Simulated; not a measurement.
# Na3F3O3Fe, PBE: a self-consistent calculation at fixed positions

Program: an electronic-structure code (development build), plane waves with its own PAW datasets. The cell is a known structure type with other elements put in, at an estimated volume. It was generated, and needn't be a real material.

## Input

Lengths are in Å, energies in eV and positions fractional. Keys for the starting density, mixing and convergence are left out.

```yaml
crystal:
  lattice:
    - [0.0, -3.14449406, 4.52375443]
    - [2.6569802, -1.68175579, -4.52375443]
    - [5.71178273, 0.0, 0.0]
  atoms:
    - { symbol: Na, position: [0.2275, 0.455, 0.3175] }
    - { symbol: F, position: [0.8246, 0.9566, 0.6908] }
    - { symbol: F, position: [0.3526, 0.1772, 0.6908] }
    - { symbol: F, position: [0.132, 0.4846, 0.6908] }
    - { symbol: O, position: [0.2542, 0.1548, 0.1533] }
    - { symbol: O, position: [0.6919, 0.9461, 0.1533] }
    - { symbol: O, position: [0.9006, 0.5925, 0.1533] }
    - { symbol: Fe, position: [0.0, 0.0, 0.0] }
    - { symbol: Na, position: [0.7349, 0.4698, 0.7953] }
    - { symbol: Na, position: [0.51, 0.02, 0.47] }
kpoints:
  mp_grid: { grid: [4, 5, 4], shift: [0.5, 0.0, 0.0] }
magnetization:
  spin_polarized: false
scf:
  occupations: { method: fermi_dirac }
hamiltonian:
  pseudopotentials: { kind: paw }
  xc: pbe
basis:
  ecutwfc: 420
```

## Result

- Free energy: -13068.9223 eV per cell, -1306.8922 eV per atom (its zero depends on the PAW datasets)
- Energy extrapolated to zero smearing: -13068.7496 eV per cell
- Valence electrons: 82
- k-points at the start of the run: 40
- Spin: not polarised

Electrons near each atom are the smooth valence density's integral over a sphere (radii in Å: Na 1.40, F 0.96, O 0.95, Fe 1.40). The spheres may overlap, only waves up to 11 Å⁻¹ are summed, and the values aren't ionic charges.

| Atom | Electrons |
|---|---|
| Na 1 | 8.47 |
| F 2 | 6.70 |
| F 3 | 6.70 |
| F 4 | 6.70 |
| O 5 | 5.55 |
| O 6 | 5.55 |
| O 7 | 5.55 |
| Fe 8 | 17.33 |
| Na 9 | 8.44 |
| Na 10 | 8.51 |

Long-wave Fourier components of the smooth valence density, as its integral over the cell times exp(-iG·r), in electrons:

| h k l | d, Å | Re | Im |
|---|---|---|---|
| 0 0 1 | 4.744 | 7.02 | 3.71 |
| 0 1 1 | 4.524 | 11.6 | 0.84 |
| 1 0 0 | 4.524 | 11.6 | -0.84 |
| 1 -1 0 | 4.524 | 11.6 | 0.84 |
| 0 1 0 | 3.963 | 11.6 | -8.52 |
| 1 0 1 | 3.963 | 11.6 | 8.52 |
| 1 -1 -1 | 3.963 | 11.6 | -8.52 |
| 0 1 2 | 2.852 | 23.7 | -5.85 |
| 1 0 -1 | 2.852 | 23.7 | 5.85 |
| 1 -1 1 | 2.852 | 23.7 | -5.85 |
| 1 -2 -1 | 2.755 | 18.5 | -2.07 |
| 1 1 1 | 2.755 | 18.5 | -2.07 |
| 2 -1 0 | 2.755 | 18.5 | 2.07 |
| 0 1 -1 | 2.445 | 2.49 | 4.40 |

This state isn't known to be the ground state.
